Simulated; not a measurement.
# Nb8B16Co8, r2SCAN: a self-consistent calculation at fixed positions

Program: an electronic-structure code (development build), plane waves with its own PAW datasets. The cell is a slab in vacuum. It was generated, and needn't be a real material.

## Input

Lengths are in Å, energies in eV and positions fractional. Keys for the starting density, mixing and convergence are left out.

```yaml
crystal:
  lattice:
    - [8.052815, 0.0, 0.0]
    - [0.117535, -3.112724, 0.0]
    - [0.0, 0.0, 28.21800426]
  atoms:
    - { symbol: Nb, position: [0.150784, 0.203642, 0.40837511] }
    - { symbol: Nb, position: [0.141895, 0.283856, 0.62298603] }
    - { symbol: Nb, position: [0.641736, 0.709138, 0.45025872] }
    - { symbol: Nb, position: [0.648288, 0.740906, 0.6689838] }
    - { symbol: Nb, position: [0.366564, 0.19894, 0.30122612] }
    - { symbol: Nb, position: [0.392371, 0.22021, 0.51124557] }
    - { symbol: Nb, position: [0.875395, 0.779428, 0.35040947] }
    - { symbol: Nb, position: [0.901114, 0.733194, 0.55909731] }
    - { symbol: B, position: [0.798886, 0.271543, 0.41053097] }
    - { symbol: B, position: [0.810032, 0.233021, 0.62301764] }
    - { symbol: B, position: [0.31267, 0.747122, 0.44938152] }
    - { symbol: B, position: [0.328362, 0.761961, 0.6664818] }
    - { symbol: B, position: [0.698622, 0.334972, 0.30508818] }
    - { symbol: B, position: [0.706369, 0.214584, 0.51582361] }
    - { symbol: B, position: [0.214199, 0.803984, 0.33682075] }
    - { symbol: B, position: [0.20861, 0.743477, 0.54884037] }
    - { symbol: B, position: [0.397653, 0.213123, 0.43284192] }
    - { symbol: B, position: [0.427978, 0.240277, 0.64134325] }
    - { symbol: B, position: [0.907526, 0.701978, 0.43036758] }
    - { symbol: B, position: [0.927354, 0.667485, 0.64429729] }
    - { symbol: B, position: [0.098741, 0.242986, 0.31798937] }
    - { symbol: B, position: [0.114451, 0.220888, 0.5281234] }
    - { symbol: B, position: [0.631165, 0.770226, 0.3302694] }
    - { symbol: B, position: [0.598223, 0.723447, 0.53700921] }
    - { symbol: Co, position: [0.632997, 0.280875, 0.37471744] }
    - { symbol: Co, position: [0.62976, 0.241969, 0.58613013] }
    - { symbol: Co, position: [0.126186, 0.661508, 0.48295542] }
    - { symbol: Co, position: [0.144841, 0.69812, 0.69877388] }
    - { symbol: Co, position: [0.895321, 0.242002, 0.48296807] }
    - { symbol: Co, position: [0.876583, 0.155929, 0.69243037] }
    - { symbol: Co, position: [0.393667, 0.767356, 0.37442346] }
    - { symbol: Co, position: [0.403029, 0.744425, 0.58832156] }
kpoints:
  mp_grid: { grid: [3, 6, 1], shift: [0.5, 0.0, 0.0] }
magnetization:
  spin_polarized: false
scf:
  occupations: { method: fermi_dirac }
  lower_state_search: "off"
hamiltonian:
  pseudopotentials: { kind: paw }
  xc: r2scan
efield:
  axis: 3
  dipole_correction: true
basis:
  ecutwfc: 500
```

## Result

- Free energy: -80064.3624 eV per cell, -2502.0113 eV per atom (its zero depends on the PAW datasets)
- Energy extrapolated to zero smearing: -80064.0065 eV per cell
- Valence electrons: 288
- k-points at the start of the run: 10
- Spin: not polarised

Electrons near each atom are the smooth valence density's integral over a sphere (radii in Å: Nb 1.40, B 1.15, Co 1.39). The spheres may overlap, only waves up to 11 Å⁻¹ are summed, and the values aren't ionic charges.

| Atom | Electrons |
|---|---|
| Nb 1 | 11.71 |
| Nb 2 | 11.54 |
| Nb 3 | 11.75 |
| Nb 4 | 11.43 |
| Nb 5 | 11.57 |
| Nb 6 | 11.81 |
| Nb 7 | 11.73 |
| Nb 8 | 11.54 |
| B 9 | 3.90 |
| B 10 | 3.48 |
| B 11 | 3.67 |
| B 12 | 3.27 |
| B 13 | 2.96 |
| B 14 | 3.47 |
| B 15 | 3.57 |
| B 16 | 3.41 |
| B 17 | 3.44 |
| B 18 | 3.04 |
| B 19 | 3.30 |
| B 20 | 3.27 |
| B 21 | 2.92 |
| B 22 | 3.43 |
| B 23 | 3.49 |
| B 24 | 3.23 |
| Co 25 | 18.19 |
| Co 26 | 17.80 |
| Co 27 | 18.10 |
| Co 28 | 16.89 |
| Co 29 | 17.84 |
| Co 30 | 17.10 |
| Co 31 | 17.69 |
| Co 32 | 17.55 |

Long-wave Fourier components of the smooth valence density, as the integral over the cell of the density times exp(-iG·r), in electrons:

| h k l | d, Å | Re | Im |
|---|---|---|---|
| 0 0 1 | 28.218 | -208 | 10.2 |
| 0 0 2 | 14.109 | 47.0 | -3.27 |
| 0 0 3 | 9.406 | 50.4 | -12.1 |
| 1 0 0 | 8.047 | -1.97 | 0.66 |
| 1 0 1 | 7.739 | -0.57 | 20.1 |
| 1 0 -1 | 7.739 | 8.06 | -23.7 |
| 0 0 4 | 7.054 | -35.8 | 12.1 |
| 1 0 2 | 6.990 | 0.49 | -9.62 |
| 1 0 -2 | 6.990 | -4.34 | 12.7 |
| 1 0 3 | 6.115 | -10.3 | -17.2 |
| 1 0 -3 | 6.115 | -15.7 | 24.6 |
| 0 0 5 | 5.644 | -17.1 | 7.81 |
| 1 0 4 | 5.305 | 32.0 | 27.4 |
| 1 0 -4 | 5.305 | 37.4 | -44.5 |

This state isn't known to be the ground state. Spin polarisation was switched off, and a magnetic state may lie much lower.
